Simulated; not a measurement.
# Ag2Cl2N2H6, a composed functional: a self-consistent calculation at fixed positions

Program: an electronic-structure code (development build), plane waves with its own PAW datasets. The cell is a known structure type with other elements put in, at an estimated volume. It was generated, and needn't be a real material.

## Input

Lengths are in Å, energies in eV and positions fractional. Keys for the starting density, mixing and convergence are left out.

```yaml
crystal:
  lattice:
    - [4.088111, 0.0, 0.0]
    - [0.0, 5.725949, 0.0]
    - [-0.865922, 0.0, 6.530653]
  atoms:
    - { symbol: Ag, position: [0.66743, 0.25, 0.03322] }
    - { symbol: Ag, position: [0.33257, 0.75, 0.96678] }
    - { symbol: Cl, position: [0.0431, 0.25, 0.76817] }
    - { symbol: Cl, position: [0.9569, 0.75, 0.23183] }
    - { symbol: "N", position: [0.4612, 0.25, 0.315] }
    - { symbol: "N", position: [0.5388, 0.75, 0.685] }
    - { symbol: H, position: [0.633923, 0.25, 0.436314] }
    - { symbol: H, position: [0.366077, 0.75, 0.563686] }
    - { symbol: H, position: [0.335108, 0.398626, 0.313801] }
    - { symbol: H, position: [0.664892, 0.898626, 0.686199] }
    - { symbol: H, position: [0.664892, 0.601374, 0.686199] }
    - { symbol: H, position: [0.335108, 0.101374, 0.313801] }
kpoints:
  mp_grid: { grid: [5, 3, 3], shift: [0.0, 0.5, 0.5] }
magnetization:
  spin_polarized: false
scf:
  occupations: { method: methfessel_paxton, width: 0.2016 }
  lower_state_search: "off"
hamiltonian:
  pseudopotentials: { kind: paw }
  xc: { exchange: rpbe, correlation: pbe }
basis:
  ecutwfc: 420
```

## Result

- Free energy: -18235.2271 eV per cell, -1519.6023 eV per atom (its zero depends on the PAW datasets)
- Energy extrapolated to zero smearing: -18235.2271 eV per cell
- Valence electrons: 68
- k-points at the start of the run: 16
- Spin: not polarised

Electrons near each atom are the smooth valence density's integral over a sphere (radii in Å: Ag 1.40, Cl 1.28, N 1.02, H 0.66). The spheres may overlap, only waves up to 11 Å⁻¹ are summed, and the values aren't ionic charges.

| Atom | Electrons |
|---|---|
| Ag 1 | 18.03 |
| Ag 2 | 18.03 |
| Cl 3 | 6.23 |
| Cl 4 | 6.23 |
| N 5 | 5.58 |
| N 6 | 5.58 |
| H 7 | 1.01 |
| H 8 | 1.01 |
| H 9 | 1.00 |
| H 10 | 1.00 |
| H 11 | 1.00 |
| H 12 | 1.00 |

Long-wave Fourier components of the smooth valence density, as its integral over the cell times exp(-iG·r), in electrons:

| h k l | d, Å | Re | Im |
|---|---|---|---|
| 0 0 1 | 6.531 | 28.6 | 0.00 |
| 0 1 1 | 4.305 | -6.16 | 0.00 |
| 0 1 -1 | 4.305 | 6.16 | 0.00 |
| 1 0 0 | 4.053 | -15.8 | 0.00 |
| 1 0 -1 | 3.666 | -12.8 | 0.00 |
| 1 1 0 | 3.308 | 19.1 | 0.00 |
| 1 -1 0 | 3.308 | -19.1 | 0.00 |
| 0 0 2 | 3.265 | 10.9 | 0.00 |
| 1 0 1 | 3.257 | -4.28 | 0.00 |
| 1 1 -1 | 3.087 | 5.10 | 0.00 |
| 1 -1 -1 | 3.087 | -5.10 | 0.00 |
| 0 2 0 | 2.863 | -38.3 | 0.00 |
| 0 1 2 | 2.837 | -1.86 | 0.00 |
| 0 1 -2 | 2.837 | 1.86 | 0.00 |

This state isn't known to be the ground state.
